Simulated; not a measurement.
# MgO2H2Si, r2SCAN: a self-consistent calculation at fixed positions

Program: an electronic-structure code (development build), plane waves with its own PAW datasets. The cell is a crystal's, with a point defect. It was generated, and needn't be a real material.

## Input

Lengths are in Å, energies in eV and positions fractional. Keys for the starting density, mixing and convergence are left out.

```yaml
crystal:
  lattice:
    - [3.59435, -0.026607, 0.063196]
    - [-1.820217, 3.024027, -0.049881]
    - [0.095939, -0.032049, 5.323449]
  atoms:
    - { symbol: Mg, position: [0.008517, 0.011711, 0.019933] }
    - { symbol: O, position: [0.363717, 0.659209, 0.761978] }
    - { symbol: O, position: [0.681663, 0.29756, 0.241138] }
    - { symbol: H, position: [0.378735, 0.643632, 0.581951] }
    - { symbol: H, position: [0.606858, 0.296381, 0.427549] }
    - { symbol: Si, position: [0.032511, 0.290383, 0.46448] }
kpoints:
  mp_grid: { grid: [6, 6, 4], shift: [0.5, 0.0, 0.0] }
magnetization:
  spin_polarized: false
scf:
  occupations: { method: fermi_dirac }
  lower_state_search: "off"
hamiltonian:
  pseudopotentials: { kind: paw }
  xc: r2scan
total_charge: 1
basis:
  ecutwfc: 500
```

## Result

- Free energy: -3736.3820 eV per cell, -622.7303 eV per atom (its zero depends on the PAW datasets)
- Energy extrapolated to zero smearing: -3736.3465 eV per cell
- Valence electrons: 27
- k-points at the start of the run: 72
- Spin: not polarised

Electrons near each atom are the smooth valence density's integral over a sphere (radii in Å: Mg 1.40, O 0.95, H 0.66, Si 1.40). The spheres may overlap, only waves up to 11 Å⁻¹ are summed, and the values aren't ionic charges.

| Atom | Electrons |
|---|---|
| Mg 1 | 8.65 |
| O 2 | 5.78 |
| O 3 | 5.85 |
| H 4 | 1.25 |
| H 5 | 1.01 |
| Si 6 | 4.12 |

Long-wave Fourier components of the smooth valence density, as its integral over the cell times exp(-iG·r), in electrons:

| h k l | d, Å | Re | Im |
|---|---|---|---|
| 0 0 1 | 5.321 | 5.22 | -1.56 |
| 1 -1 0 | 3.105 | 2.28 | 2.67 |
| 1 0 0 | 3.065 | 2.44 | -0.03 |
| 0 1 0 | 3.010 | 2.63 | -2.02 |
| 1 -1 1 | 2.726 | -0.43 | 0.62 |
| 1 0 1 | 2.684 | 13.4 | -2.17 |
| 0 0 2 | 2.660 | -0.66 | -1.17 |
| 1 -1 -1 | 2.640 | 13.3 | -1.48 |
| 0 1 -1 | 2.633 | 14.7 | 2.08 |
| 1 0 -1 | 2.628 | -0.61 | 1.82 |
| 0 1 1 | 2.607 | -1.02 | -1.75 |
| 1 -1 2 | 2.058 | 8.76 | -2.01 |
| 1 0 2 | 2.034 | 8.93 | -2.41 |
| 0 1 -2 | 2.005 | 8.16 | 1.38 |

This state isn't known to be the ground state.
